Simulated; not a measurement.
# Sb5Au3, a composed functional: a self-consistent calculation at fixed positions

Program: an electronic-structure code (development build), plane waves with its own PAW datasets. The cell is a known structure type with other elements put in, then strained and with its atoms displaced. It was generated, and needn't be a real material.

## Input

Lengths are in Å, energies in eV and positions fractional. Keys for the starting density, mixing and convergence are left out.

```yaml
crystal:
  lattice:
    - [3.090353, 5.252974, 0.071383]
    - [-2.887034, 5.135588, -0.066048]
    - [-2.800589, 1.676187, 6.653598]
  atoms:
    - { symbol: Sb, position: [0.521355, 0.001213, 0.479642] }
    - { symbol: Sb, position: [0.073454, 0.852188, 0.225066] }
    - { symbol: Sb, position: [0.945134, 0.146604, 0.753802] }
    - { symbol: Au, position: [0.503353, 0.476115, 0.011406] }
    - { symbol: Au, position: [0.015035, 0.489933, 0.988127] }
    - { symbol: Au, position: [0.483411, 0.008958, 0.989203] }
    - { symbol: Sb, position: [0.241737, 0.508744, 0.724479] }
    - { symbol: Sb, position: [0.744585, 0.49448, 0.261323] }
kpoints:
  mp_grid: { grid: [4, 4, 3], shift: [0.5, 0.5, 0.0] }
magnetization:
  spin_polarized: false
scf:
  occupations: { method: cold, width: 0.084 }
  lower_state_search: "off"
hamiltonian:
  pseudopotentials: { kind: paw }
  xc: { exchange: { rpbe: 0.72, slater: 0.28 }, correlation: lyp }
basis:
  ecutwfc: 420
```

## Result

- Free energy: -71257.8798 eV per cell, -8907.2350 eV per atom (its zero depends on the PAW datasets)
- Energy extrapolated to zero smearing: -71257.8797 eV per cell
- Valence electrons: 132
- k-points at the start of the run: 24
- Spin: not polarised

Electrons near each atom are the smooth valence density's integral over a sphere (radii in Å: Sb 1.40, Au 1.40). The spheres may overlap, only waves up to 11 Å⁻¹ are summed, and the values aren't ionic charges.

| Atom | Electrons |
|---|---|
| Sb 1 | 12.81 |
| Sb 2 | 12.87 |
| Sb 3 | 12.88 |
| Au 4 | 18.02 |
| Au 5 | 18.06 |
| Au 6 | 18.02 |
| Sb 7 | 13.43 |
| Sb 8 | 13.34 |

Long-wave Fourier components of the smooth valence density, as its integral over the cell times exp(-iG·r), in electrons:

| h k l | d, Å | Re | Im |
|---|---|---|---|
| 0 0 1 | 6.716 | 37.4 | -0.44 |
| 1 0 0 | 5.145 | -5.44 | -2.49 |
| 1 1 0 | 5.027 | -6.13 | 2.36 |
| 0 1 1 | 4.889 | -5.41 | -3.14 |
| 0 1 0 | 4.616 | -12.8 | -3.91 |
| 1 1 1 | 4.614 | -13.4 | -3.34 |
| 1 0 -1 | 4.591 | -16.5 | -8.19 |
| 1 0 1 | 3.715 | 10.9 | 0.34 |
| 1 1 -1 | 3.616 | 7.75 | 2.47 |
| 0 1 2 | 3.512 | 7.34 | 0.95 |
| 0 0 2 | 3.358 | 9.91 | 0.09 |
| 0 1 -1 | 3.221 | -32.1 | -2.18 |
| 1 1 2 | 3.183 | -31.5 | -5.60 |
| 1 0 -2 | 3.139 | -31.6 | 2.11 |

This state isn't known to be the ground state.
